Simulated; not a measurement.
# Ni4As2O8, a composed functional +U: a self-consistent calculation at fixed positions

Program: an electronic-structure code (development build), plane waves with its own PAW datasets. The cell is a known structure type with other elements put in, at an estimated volume. It was generated, and needn't be a real material.

## Input

Lengths are in Å, energies in eV and positions fractional. Keys for the starting density, mixing and convergence are left out.

```yaml
crystal:
  lattice:
    - [0.0, 4.23924456, 4.23924456]
    - [4.23924456, 0.0, 4.23924456]
    - [4.23924456, 4.23924456, 0.0]
  atoms:
    - { symbol: Ni, position: [0.625, 0.625, 0.625] }
    - { symbol: Ni, position: [0.125, 0.625, 0.625] }
    - { symbol: Ni, position: [0.625, 0.625, 0.125] }
    - { symbol: Ni, position: [0.625, 0.125, 0.625] }
    - { symbol: As, position: [0.0, 0.0, 0.0] }
    - { symbol: As, position: [0.25, 0.25, 0.25] }
    - { symbol: O, position: [0.3658, 0.3658, 0.3658] }
    - { symbol: O, position: [0.3474, 0.8842, 0.8842] }
    - { symbol: O, position: [0.3658, 0.3658, 0.9026] }
    - { symbol: O, position: [0.8842, 0.3474, 0.8842] }
    - { symbol: O, position: [0.9026, 0.3658, 0.3658] }
    - { symbol: O, position: [0.8842, 0.8842, 0.8842] }
    - { symbol: O, position: [0.3658, 0.9026, 0.3658] }
    - { symbol: O, position: [0.8842, 0.8842, 0.3474] }
kpoints:
  mp_grid: { grid: [4, 4, 4], shift: [0.0, 0.0, 0.0] }
magnetization:
  spin_polarized: false
scf:
  occupations: { method: fermi_dirac, width: 0.0529 }
  lower_state_search: "off"
hamiltonian:
  pseudopotentials: { kind: paw }
  xc: { exchange: { rpw86: 0.26, rpbe: 0.74 }, correlation: pbe }
  hubbard:
    projectors: all-electron-ortho-atomic
    sites: [{ species: Ni, l: d, u: 4.69, j: 0.67 }]
basis:
  ecutwfc: 420
```

## Result

- Free energy: -37682.3255 eV per cell, -2691.5947 eV per atom (its zero depends on the PAW datasets)
- Energy extrapolated to zero smearing: -37682.2075 eV per cell
- Valence electrons: 150
- k-points at the start of the run: 8
- Spin: not polarised

Electrons near each atom are the smooth valence density's integral over a sphere (radii in Å: Ni 1.38, As 1.40, O 0.95). The spheres may overlap, only waves up to 11 Å⁻¹ are summed, and the values aren't ionic charges.

| Atom | Electrons |
|---|---|
| Ni 1 | 17.28 |
| Ni 2 | 17.28 |
| Ni 3 | 17.28 |
| Ni 4 | 17.28 |
| As 5 | 16.64 |
| As 6 | 16.64 |
| O 7 | 5.75 |
| O 8 | 5.75 |
| O 9 | 5.75 |
| O 10 | 5.75 |
| O 11 | 5.75 |
| O 12 | 5.75 |
| O 13 | 5.75 |
| O 14 | 5.75 |

Eigenvalues of the Hubbard occupation matrices (for one spin):

- Ni 1 3d: 0.69 0.69 0.98 0.99 0.99
- Ni 2 3d: 0.69 0.69 0.98 0.99 0.99
- Ni 3 3d: 0.69 0.69 0.98 0.99 0.99
- Ni 4 3d: 0.69 0.69 0.98 0.99 0.99

Long-wave Fourier components of the smooth valence density, as its integral over the cell times exp(-iG·r), in electrons:

| h k l | d, Å | Re | Im |
|---|---|---|---|
| 0 0 1 | 4.895 | -7.55 | 7.55 |
| 0 1 0 | 4.895 | -7.55 | 7.55 |
| 1 0 0 | 4.895 | -7.55 | 7.55 |
| 1 1 1 | 4.895 | -7.55 | -7.55 |
| 0 1 -1 | 2.998 | 19.9 | 0.00 |
| 1 0 -1 | 2.998 | 19.9 | 0.00 |
| 1 1 2 | 2.998 | 19.9 | 0.00 |
| 1 2 1 | 2.998 | 19.9 | 0.00 |
| 1 -1 0 | 2.998 | 19.9 | 0.00 |
| 2 1 1 | 2.998 | 19.9 | 0.00 |
| 0 1 2 | 2.556 | 27.2 | 27.2 |
| 0 2 1 | 2.556 | 27.2 | 27.2 |
| 1 0 2 | 2.556 | 27.2 | 27.2 |
| 1 2 2 | 2.556 | 27.2 | -27.2 |

This state isn't known to be the ground state.
